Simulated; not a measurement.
# O3VCu, PBE +U: a self-consistent calculation at fixed positions

Program: an electronic-structure code (development build), plane waves with its own PAW datasets. The cell matches entry 1526340 of the Crystallography Open Database, at 0.997 times its volume per atom.

## Input

Lengths are in Å, energies in eV and positions fractional. Keys for the starting density, mixing and convergence are left out.

```yaml
crystal:
  lattice:
    - [4.95997974, 0.0, 0.0]
    - [2.37193053, 4.84814392, 0.0]
    - [-2.40402064, 1.14562284, 4.12606654]
  atoms:
    - { symbol: O, position: [0.3546, 0.2248, 0.9717] }
    - { symbol: V, position: [0.2087, 0.9368, 0.852], spin: 2.0 }
    - { symbol: O, position: [0.0112, 0.7636, 0.5628] }
    - { symbol: O, position: [0.2734, 0.7679, 0.2073] }
    - { symbol: Cu, position: [0.2214, 0.429, 0.3612], spin: 1.0 }
kpoints:
  mp_grid: { grid: [5, 4, 4], shift: [0.5, 0.5, 0.5] }
magnetization:
  spin_polarized: true
scf:
  occupations: { method: fermi_dirac }
hamiltonian:
  pseudopotentials: { kind: paw }
  xc: pbe
  hubbard:
    projectors: all-electron-ortho-atomic
    sites:
      - { species: Cu, l: d, u_eff: 4.36 }
      - { species: V, l: d, u_eff: 2.95 }
basis:
  ecutwfc: 420
```

## Result

- Free energy: -11231.9938 eV per cell, -2246.3988 eV per atom (its zero depends on the PAW datasets)
- Energy extrapolated to zero smearing: -11231.9540 eV per cell
- Valence electrons: 50
- k-points at the start of the run: 40
- Spin: collinear
- Total spin moment of the cell: about 0.0 μB

Electrons near each atom are the smooth valence density's integral over a sphere (radii in Å: O 0.95, V 1.40, Cu 1.40). The spheres may overlap, only waves up to 11 Å⁻¹ are summed, and the values aren't ionic charges. The spin moments are the program's own, from other spheres that don't overlap.

| Atom | Electrons | Spin moment, μB |
|---|---|---|
| O 1 | 5.42 | -0.41 |
| V 2 | 12.77 | 0.92 |
| O 3 | 5.51 | -0.38 |
| O 4 | 5.53 | -0.33 |
| Cu 5 | 17.97 | -0.22 |

Long-wave Fourier components of the smooth valence density, as the integral over the cell of the density times exp(-iG·r), in electrons:

| h k l | d, Å | Re | Im |
|---|---|---|---|
| 0 1 0 | 4.671 | -3.70 | 2.23 |
| 0 0 1 | 4.126 | -2.80 | -6.73 |
| 1 0 -1 | 4.086 | 0.27 | -2.52 |
| 1 1 0 | 4.086 | -2.27 | 11.8 |
| 1 0 0 | 3.743 | 6.40 | -33.7 |
| 1 1 -1 | 3.623 | -6.37 | -21.3 |
| 0 1 1 | 3.608 | 10.4 | 15.5 |
| 0 1 -1 | 2.749 | 16.7 | -16.3 |
| 1 -1 -1 | 2.719 | -20.0 | -13.1 |
| 1 2 0 | 2.672 | 17.5 | -1.57 |
| 1 1 1 | 2.491 | 14.8 | -6.75 |
| 2 1 -1 | 2.479 | -13.2 | -4.28 |
| 1 0 -2 | 2.455 | -18.2 | 3.52 |
| 1 -1 0 | 2.394 | 1.38 | -0.54 |

This state isn't known to be the ground state.
